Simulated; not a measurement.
# ErO6C3H3, PBE: a self-consistent calculation at fixed positions

Program: an electronic-structure code (development build), plane waves with its own PAW datasets. The cell is a known structure type with other elements put in, at an estimated volume. It was generated, and needn't be a real material.

## Input

Lengths are in Å, energies in eV and positions fractional. Keys for the starting density, mixing and convergence are left out.

```yaml
crystal:
  lattice:
    - [5.198749, 3.001502, 1.329899]
    - [-5.198749, 3.001502, 1.329899]
    - [0.0, -6.002995, 1.329899]
  atoms:
    - { symbol: Er, position: [0.4832, 0.4833, 0.4832] }
    - { symbol: O, position: [0.3673, 0.3673, 0.7706] }
    - { symbol: O, position: [0.7706, 0.3673, 0.3673] }
    - { symbol: O, position: [0.3673, 0.7706, 0.3673] }
    - { symbol: O, position: [0.0705, 0.0705, 0.8155] }
    - { symbol: O, position: [0.8155, 0.0705, 0.0705] }
    - { symbol: O, position: [0.0705, 0.8155, 0.0705] }
    - { symbol: C, position: [0.097, 0.0969, 0.6381] }
    - { symbol: C, position: [0.6381, 0.097, 0.0969] }
    - { symbol: C, position: [0.0969, 0.6381, 0.097] }
    - { symbol: H, position: [0.869762, 0.869892, 0.352043] }
    - { symbol: H, position: [0.352043, 0.869763, 0.869892] }
    - { symbol: H, position: [0.869892, 0.352043, 0.869763] }
kpoints:
  mp_grid: { grid: [5, 5, 5], shift: [0.5, 0.5, 0.5] }
magnetization:
  spin_polarized: false
scf:
  occupations: { method: fermi_dirac }
  lower_state_search: "off"
hamiltonian:
  pseudopotentials: { kind: paw }
  xc: pbe
basis:
  ecutwfc: 420
```

## Result

- Free energy: -16292.8639 eV per cell, -1253.2972 eV per atom (its zero depends on the PAW datasets)
- Energy extrapolated to zero smearing: -16292.5251 eV per cell
- Valence electrons: 73
- k-points at the start of the run: 63
- Spin: not polarised

Electrons near each atom are the smooth valence density's integral over a sphere (radii in Å: Er 1.40, O 0.95, C 1.06, H 0.66). The spheres may overlap, only waves up to 11 Å⁻¹ are summed, and the values aren't ionic charges.

| Atom | Electrons |
|---|---|
| Er 1 | 19.76 |
| O 2 | 6.02 |
| O 3 | 6.02 |
| O 4 | 6.02 |
| O 5 | 6.02 |
| O 6 | 6.02 |
| O 7 | 6.02 |
| C 8 | 5.93 |
| C 9 | 5.93 |
| C 10 | 5.93 |
| H 11 | 0.94 |
| H 12 | 0.94 |
| H 13 | 0.94 |

Long-wave Fourier components of the smooth valence density, as the integral over the cell of the density times exp(-iG·r), in electrons:

| h k l | d, Å | Re | Im |
|---|---|---|---|
| 1 -1 0 | 5.199 | 16.3 | 0.01 |
| 0 1 -1 | 5.199 | 16.3 | -0.01 |
| 1 0 -1 | 5.199 | 16.3 | 0.00 |
| 0 1 0 | 3.648 | -8.03 | -4.25 |
| 1 0 0 | 3.648 | -8.03 | -4.26 |
| 0 0 1 | 3.648 | -8.03 | -4.26 |
| 1 -2 1 | 3.002 | 0.92 | 1.66 |
| 2 -1 -1 | 3.002 | 0.92 | -1.63 |
| 1 1 -2 | 3.002 | 0.92 | 1.63 |
| 1 1 -1 | 2.986 | -13.4 | 14.8 |
| 1 -1 1 | 2.986 | -13.4 | 14.8 |
| 1 -1 -1 | 2.986 | -13.4 | -14.8 |
| 2 -2 0 | 2.599 | 22.6 | 0.02 |
| 0 2 -2 | 2.599 | 22.6 | -0.02 |

This state isn't known to be the ground state. Spin polarisation was switched off, and a magnetic state may lie much lower.
